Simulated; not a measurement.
# PtRb2Cl6, r2SCAN: a self-consistent calculation at fixed positions

Program: an electronic-structure code (development build), plane waves with its own PAW datasets. The cell is strained, with displaced atoms. It was generated, and needn't be a real material.

## Input

Lengths are in Å, energies in eV and positions fractional. Keys for the starting density, mixing and convergence are left out.

```yaml
crystal:
  lattice:
    - [-0.009713, 5.01362, 4.999512]
    - [5.050903, -0.086974, 5.076772]
    - [4.994552, 5.03453, -0.030623]
  atoms:
    - { symbol: Pt, position: [0.983867, 0.978677, 0.019168] }
    - { symbol: Rb, position: [0.194224, 0.260901, 0.266559] }
    - { symbol: Rb, position: [0.791354, 0.747096, 0.736189] }
    - { symbol: Cl, position: [0.725419, 0.236587, 0.248026] }
    - { symbol: Cl, position: [0.207435, 0.730659, 0.288355] }
    - { symbol: Cl, position: [0.275219, 0.792032, 0.68458] }
    - { symbol: Cl, position: [0.788726, 0.204936, 0.777577] }
    - { symbol: Cl, position: [0.246005, 0.253434, 0.772049] }
    - { symbol: Cl, position: [0.806119, 0.764868, 0.234975] }
kpoints:
  mp_grid: { grid: [3, 3, 3], shift: [0.0, 0.0, 0.0] }
magnetization:
  spin_polarized: false
scf:
  occupations: { method: cold, width: 0.0429 }
  lower_state_search: "off"
hamiltonian:
  pseudopotentials: { kind: paw }
  xc: r2scan
basis:
  ecutwfc: 500
```

## Result

- Free energy: -25604.6094 eV per cell, -2844.9566 eV per atom (its zero depends on the PAW datasets)
- Energy extrapolated to zero smearing: -25604.6094 eV per cell
- Valence electrons: 78
- k-points at the start of the run: 14
- Spin: not polarised

Electrons near each atom are the smooth valence density's integral over a sphere (radii in Å: Pt 1.40, Rb 1.40, Cl 1.28). The spheres may overlap, only waves up to 11 Å⁻¹ are summed, and the values aren't ionic charges.

| Atom | Electrons |
|---|---|
| Pt 1 | 17.21 |
| Rb 2 | 7.45 |
| Rb 3 | 7.45 |
| Cl 4 | 6.14 |
| Cl 5 | 6.18 |
| Cl 6 | 6.11 |
| Cl 7 | 6.30 |
| Cl 8 | 6.15 |
| Cl 9 | 6.65 |

Long-wave Fourier components of the smooth valence density, as its integral over the cell times exp(-iG·r), in electrons:

| h k l | d, Å | Re | Im |
|---|---|---|---|
| 0 1 0 | 5.915 | 18.1 | 2.01 |
| 0 0 1 | 5.828 | 12.6 | -2.14 |
| 1 0 0 | 5.796 | 22.7 | 1.20 |
| 1 1 1 | 5.782 | 17.3 | 1.49 |
| 1 0 1 | 5.066 | 12.9 | 1.61 |
| 1 1 0 | 5.052 | 12.0 | 6.89 |
| 0 1 1 | 5.027 | 12.7 | -1.67 |
| 0 1 -1 | 3.616 | 13.1 | -2.63 |
| 1 -1 0 | 3.592 | 13.6 | 0.20 |
| 1 2 1 | 3.580 | 13.8 | 6.99 |
| 1 0 -1 | 3.548 | 13.0 | 7.91 |
| 1 1 2 | 3.546 | 13.9 | -3.38 |
| 2 1 1 | 3.540 | 13.4 | 7.18 |
| 1 -1 1 | 3.084 | 12.2 | -0.17 |

This state isn't known to be the ground state.
